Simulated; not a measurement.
# NiZr, PBE: a self-consistent calculation at fixed positions

Program: an electronic-structure code (development build), plane waves with its own PAW datasets. The cell is a known structure type with other elements put in, at an estimated volume. It was generated, and needn't be a real material.

## Input

Lengths are in Å, energies in eV and positions fractional. Keys for the starting density, mixing and convergence are left out.

```yaml
crystal:
  lattice:
    - [3.17515446, 0.0, 0.0]
    - [0.0, 3.17515446, 0.0]
    - [0.0, 0.0, 3.17515446]
  atoms:
    - { symbol: Ni, position: [0.0, 0.0, 0.0], spin: 2, spin_axis: [1.0, 0.0, 0.0] }
    - { symbol: Zr, position: [0.5, 0.5, 0.5] }
kpoints:
  mp_grid: { grid: [6, 6, 6], shift: [0.5, 0.5, 0.5] }
magnetization:
  noncollinear: true
  spin_orbit: false
  spin_spiral: { q: [0.25, 0.0, 0.0] }
scf:
  occupations: { method: cold, width: 0.072 }
hamiltonian:
  pseudopotentials: { kind: paw }
  xc: pbe
basis:
  ecutwfc: 420
```

## Result

- Free energy: -10024.3044 eV per cell, -5012.1522 eV per atom (its zero depends on the PAW datasets)
- Energy extrapolated to zero smearing: -10024.3043 eV per cell
- Valence electrons: 30
- k-points at the start of the run: 18
- Spin: spinor wavefunctions, with every site's spin moment under 0.01 μB

Electrons near each atom are the smooth valence density's integral over a sphere (radii in Å: Ni 1.38, Zr 1.40). The spheres may overlap, only waves up to 11 Å⁻¹ are summed, and the values aren't ionic charges.

| Atom | Electrons |
|---|---|
| Ni 1 | 17.84 |
| Zr 2 | 10.15 |

Long-wave Fourier components of the smooth valence density, as the integral over the cell of the density times exp(-iG·r), in electrons:

| h k l | d, Å | Re | Im |
|---|---|---|---|
| 0 0 1 | 3.175 | 7.70 | 0.00 |
| 0 1 0 | 3.175 | 7.70 | 0.00 |
| 1 0 0 | 3.175 | 7.71 | 0.00 |
| 0 1 1 | 2.245 | 15.3 | 0.00 |
| 0 1 -1 | 2.245 | 15.3 | 0.00 |
| 1 0 1 | 2.245 | 15.3 | 0.00 |
| 1 0 -1 | 2.245 | 15.3 | 0.00 |
| 1 1 0 | 2.245 | 15.3 | 0.00 |
| 1 -1 0 | 2.245 | 15.3 | 0.00 |
| 1 1 1 | 1.833 | 6.97 | 0.00 |
| 1 1 -1 | 1.833 | 6.97 | 0.00 |
| 1 -1 1 | 1.833 | 6.97 | 0.00 |
| 1 -1 -1 | 1.833 | 6.97 | 0.00 |
| 0 0 2 | 1.588 | 10.1 | 0.00 |

This state isn't known to be the ground state.
